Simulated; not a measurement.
# LuCo2, r2SCAN: a self-consistent calculation at fixed positions

Program: an electronic-structure code (development build), plane waves with its own PAW datasets. The cell is a known structure type with other elements put in, at an estimated volume. It was generated, and needn't be a real material.

## Input

Lengths are in Å, energies in eV and positions fractional. Keys for the starting density, mixing and convergence are left out.

```yaml
crystal:
  lattice:
    - [0.0, 2.759284, 2.759284]
    - [2.759284, 0.0, 2.759284]
    - [2.759284, 2.759284, 0.0]
  atoms:
    - { symbol: Lu, position: [0.0, 0.0, 0.0] }
    - { symbol: Co, position: [0.25, 0.25, 0.25] }
    - { symbol: Co, position: [0.75, 0.75, 0.75] }
kpoints:
  mp_grid: { grid: [6, 6, 6], shift: [0.0, 0.0, 0.0] }
magnetization:
  spin_polarized: false
scf:
  occupations: { method: fermi_dirac }
  lower_state_search: "off"
hamiltonian:
  pseudopotentials: { kind: paw }
  xc: r2scan
basis:
  ecutwfc: 500
```

## Result

- Free energy: -25002.8473 eV per cell, -8334.2824 eV per atom (its zero depends on the PAW datasets)
- Energy extrapolated to zero smearing: -25002.7812 eV per cell
- Valence electrons: 59
- k-points at the start of the run: 16
- Spin: not polarised

Electrons near each atom are the smooth valence density's integral over a sphere (radii in Å: Lu 1.40, Co 1.39). The spheres may overlap, only waves up to 11 Å⁻¹ are summed, and the values aren't ionic charges.

| Atom | Electrons |
|---|---|
| Lu 1 | 23.87 |
| Co 2 | 17.06 |
| Co 3 | 17.06 |

Long-wave Fourier components of the smooth valence density, as the integral over the cell of the density times exp(-iG·r), in electrons:

| h k l | d, Å | Re | Im |
|---|---|---|---|
| 0 0 1 | 3.186 | 17.9 | 0.00 |
| 0 1 0 | 3.186 | 17.9 | 0.00 |
| 1 0 0 | 3.186 | 17.9 | 0.00 |
| 1 1 1 | 3.186 | 17.9 | 0.00 |
| 0 1 1 | 2.759 | -7.77 | 0.00 |
| 1 0 1 | 2.759 | -7.77 | 0.00 |
| 1 1 0 | 2.759 | -7.77 | 0.00 |
| 0 1 -1 | 1.951 | 31.0 | 0.00 |
| 1 0 -1 | 1.951 | 31.0 | 0.00 |
| 1 1 2 | 1.951 | 31.0 | 0.00 |
| 1 -1 0 | 1.951 | 31.0 | 0.00 |
| 1 2 1 | 1.951 | 31.0 | 0.00 |
| 2 1 1 | 1.951 | 31.0 | 0.00 |
| 1 1 -1 | 1.664 | 9.95 | 0.00 |

This state isn't known to be the ground state. Spin polarisation was switched off, and a magnetic state may lie much lower.
